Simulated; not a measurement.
# F12Co2Sn2, PBE: a self-consistent calculation at fixed positions

Program: an electronic-structure code (development build), plane waves with its own PAW datasets. The cell is a slab in vacuum. It was generated, and needn't be a real material.

## Input

Lengths are in Å, energies in eV and positions fractional. Keys for the starting density, mixing and convergence are left out.

```yaml
crystal:
  lattice:
    - [5.300961, 0.0, 0.0]
    - [-0.143548, -5.621067, 0.0]
    - [0.0, 0.0, 16.468084]
  atoms:
    - { symbol: F, position: [0.795959, 0.232856, 0.010675] }
    - { symbol: F, position: [0.351955, 0.817988, 0.237736] }
    - { symbol: F, position: [0.231513, 0.061365, 0.102942] }
    - { symbol: F, position: [0.733351, 0.66299, 0.339715] }
    - { symbol: F, position: [0.714013, 0.990286, 0.157552] }
    - { symbol: F, position: [0.255708, 0.595542, 0.393096] }
    - { symbol: F, position: [0.044302, 0.615538, 0.09248] }
    - { symbol: F, position: [0.545281, 0.183039, 0.332191] }
    - { symbol: F, position: [0.11597, 0.383758, 0.225059] }
    - { symbol: F, position: [0.654064, 0.96242, 0.45511] }
    - { symbol: F, position: [0.617345, 0.445452, 0.176666] }
    - { symbol: F, position: [0.168387, 0.078433, 0.406419] }
    - { symbol: Co, position: [0.408133, 0.417456, 0.046101] }
    - { symbol: Co, position: [0.953377, 0.008917, 0.280242] }
    - { symbol: Sn, position: [0.914128, 0.93568, 0.042245] }
    - { symbol: Sn, position: [0.445962, 0.515437, 0.28451] }
kpoints:
  mp_grid: { grid: [4, 3, 1], shift: [0.0, 0.0, 0.0] }
magnetization:
  spin_polarized: false
scf:
  occupations: { method: fermi_dirac }
  lower_state_search: "off"
hamiltonian:
  pseudopotentials: { kind: paw }
  xc: pbe
basis:
  ecutwfc: 420
```

## Result

- Free energy: -31984.8909 eV per cell, -1999.0557 eV per atom (its zero depends on the PAW datasets)
- Energy extrapolated to zero smearing: -31984.3321 eV per cell
- Valence electrons: 146
- k-points at the start of the run: 7
- Spin: not polarised

Electrons near each atom are the smooth valence density's integral over a sphere (radii in Å: F 0.96, Co 1.39, Sn 1.40). The spheres may overlap, only waves up to 11 Å⁻¹ are summed, and the values aren't ionic charges.

| Atom | Electrons |
|---|---|
| F 1 | 6.72 |
| F 2 | 6.69 |
| F 3 | 6.64 |
| F 4 | 6.66 |
| F 5 | 6.60 |
| F 6 | 6.55 |
| F 7 | 6.61 |
| F 8 | 6.58 |
| F 9 | 6.62 |
| F 10 | 6.32 |
| F 11 | 6.65 |
| F 12 | 6.37 |
| Co 13 | 15.57 |
| Co 14 | 15.39 |
| Sn 15 | 12.42 |
| Sn 16 | 12.57 |

Long-wave Fourier components of the smooth valence density, as the integral over the cell of the density times exp(-iG·r), in electrons:

| h k l | d, Å | Re | Im |
|---|---|---|---|
| 0 0 1 | 16.468 | 24.5 | -94.5 |
| 0 0 2 | 8.234 | -7.12 | -4.23 |
| 0 1 0 | 5.621 | 7.04 | -5.85 |
| 0 0 3 | 5.489 | 30.5 | -17.6 |
| 0 1 1 | 5.320 | -7.06 | -13.2 |
| 0 1 -1 | 5.320 | -7.60 | -7.96 |
| 1 0 0 | 5.299 | -3.20 | -1.14 |
| 1 0 1 | 5.045 | 2.78 | 5.20 |
| 1 0 -1 | 5.045 | 9.96 | -1.27 |
| 0 1 2 | 4.643 | -1.00 | -2.73 |
| 0 1 -2 | 4.643 | 7.96 | -10.9 |
| 1 0 2 | 4.456 | 1.97 | -2.06 |
| 1 0 -2 | 4.456 | 2.71 | 6.44 |
| 0 0 4 | 4.117 | 14.3 | -29.6 |

This state isn't known to be the ground state. Spin polarisation was switched off, and a magnetic state may lie much lower.
